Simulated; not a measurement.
# MgSi2, PBE: a self-consistent calculation at fixed positions

Program: an electronic-structure code (development build), plane waves with its own PAW datasets. The cell is a known structure type with other elements put in, then strained and with its atoms displaced. It was generated, and needn't be a real material.

## Input

Lengths are in Å, energies in eV and positions fractional. Keys for the starting density, mixing and convergence are left out.

```yaml
crystal:
  lattice:
    - [3.636983, 0.01285, -0.005166]
    - [-1.807363, 3.113254, 0.000745]
    - [-0.005899, -0.002423, 4.225951]
  atoms:
    - { symbol: Mg, position: [0.970842, 0.981195, 0.052394] }
    - { symbol: Si, position: [0.260394, 0.597966, 0.442422] }
    - { symbol: Si, position: [0.710659, 0.301454, 0.446813] }
kpoints:
  mp_grid: { grid: [6, 6, 4], shift: [0.0, 0.5, 0.0] }
magnetization:
  spin_polarized: false
scf:
  occupations: { method: fermi_dirac }
  lower_state_search: "off"
hamiltonian:
  pseudopotentials: { kind: paw }
  xc: pbe
basis:
  ecutwfc: 420
```

## Result

- Free energy: -3190.4983 eV per cell, -1063.4994 eV per atom (its zero depends on the PAW datasets)
- Energy extrapolated to zero smearing: -3190.4814 eV per cell
- Valence electrons: 18
- k-points at the start of the run: 72
- Spin: not polarised

Electrons near each atom are the smooth valence density's integral over a sphere (radii in Å: Mg 1.40, Si 1.40). The spheres may overlap, only waves up to 11 Å⁻¹ are summed, and the values aren't ionic charges.

| Atom | Electrons |
|---|---|
| Mg 1 | 9.13 |
| Si 2 | 4.36 |
| Si 3 | 4.37 |

Long-wave Fourier components of the smooth valence density, as its integral over the cell times exp(-iG·r), in electrons:

| h k l | d, Å | Re | Im |
|---|---|---|---|
| 0 0 1 | 4.226 | 3.55 | -4.17 |
| 1 0 0 | 3.152 | 6.84 | 1.30 |
| 1 -1 0 | 3.132 | 5.36 | 0.91 |
| 0 1 0 | 3.120 | 5.65 | 0.34 |
| 1 0 -1 | 2.530 | 5.70 | 3.22 |
| 1 0 1 | 2.523 | 6.45 | -0.98 |
| 1 -1 -1 | 2.519 | 6.72 | 2.03 |
| 1 -1 1 | 2.514 | 7.18 | -1.59 |
| 0 1 -1 | 2.511 | 6.59 | 2.80 |
| 0 1 1 | 2.509 | 6.91 | -0.91 |
| 0 0 2 | 2.113 | 4.94 | -3.35 |
| 2 -1 0 | 1.819 | 4.90 | 1.37 |
| 1 1 0 | 1.811 | 4.78 | 1.44 |
| 1 -2 0 | 1.800 | 5.06 | -0.12 |

This state isn't known to be the ground state.
